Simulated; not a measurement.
# Br2Ag2, HSE06: a self-consistent calculation at fixed positions

Program: an electronic-structure code (development build), plane waves with its own PAW datasets. The cell is strained, with displaced atoms. It was generated, and needn't be a real material.

## Input

Lengths are in Å, energies in eV and positions fractional. Keys for the starting density, mixing and convergence are left out.

```yaml
crystal:
  lattice:
    - [-2.875111, 5.914294, 2.975948]
    - [2.988161, 0.063579, 2.96184]
    - [2.897892, 2.891614, 0.153848]
  atoms:
    - { symbol: Br, position: [0.242939, 0.629594, 0.586061] }
    - { symbol: Br, position: [0.745139, 0.242076, 0.473359] }
    - { symbol: Ag, position: [0.970509, 0.956322, 0.978574] }
    - { symbol: Ag, position: [0.491475, 0.387519, 0.120511] }
kpoints:
  mp_grid: { grid: [2, 3, 4], shift: [0, 0, 0] }
magnetization:
  spin_polarized: false
scf:
  occupations: { method: fermi_dirac, width: 0.1175 }
hamiltonian:
  pseudopotentials: { kind: paw }
  xc: hse06
basis:
  ecutwfc: 420
```

## Result

The hybrid ran on the mesh above. Its free energy and density were then corrected to a 3×5×6 mesh, by adding the change that a PBE run showed between the two meshes.

- Free energy: -20759.3223 eV per cell, -5189.8306 eV per atom (its zero depends on the PAW datasets)
- Valence electrons: 52
- k-points at the start of the run: 14
- Spin: not polarised

Electrons near each atom are the smooth valence density's integral over a sphere (radii in Å: Br 1.40, Ag 1.40). The spheres may overlap, only waves up to 11 Å⁻¹ are summed, and the values aren't ionic charges.

| Atom | Electrons |
|---|---|
| Br 1 | 6.10 |
| Br 2 | 6.17 |
| Ag 3 | 17.89 |
| Ag 4 | 17.91 |

Long-wave Fourier components of the smooth valence density, as its integral over the cell times exp(-iG·r), in electrons:

| h k l | d, Å | Re | Im |
|---|---|---|---|
| 1 0 0 | 6.738 | -0.19 | 2.24 |
| 0 1 1 | 3.563 | -1.14 | 6.30 |
| 0 1 0 | 3.481 | 0.50 | -6.24 |
| 1 1 1 | 3.458 | 18.4 | 5.98 |
| 1 0 1 | 3.421 | 4.97 | 12.9 |
| 2 0 0 | 3.369 | 19.4 | 5.89 |
| 1 -1 0 | 3.358 | 18.3 | -7.19 |
| 0 0 1 | 3.221 | 16.9 | -6.24 |
| 1 -1 -1 | 2.912 | 29.7 | -2.41 |
| 2 0 1 | 2.905 | 25.7 | -2.07 |
| 1 1 0 | 2.882 | 24.4 | 16.1 |
| 2 1 1 | 2.747 | -3.48 | 7.68 |
| 2 -1 0 | 2.683 | 3.41 | 7.23 |
| 1 0 -1 | 2.570 | 2.11 | -7.88 |

This state isn't known to be the ground state.
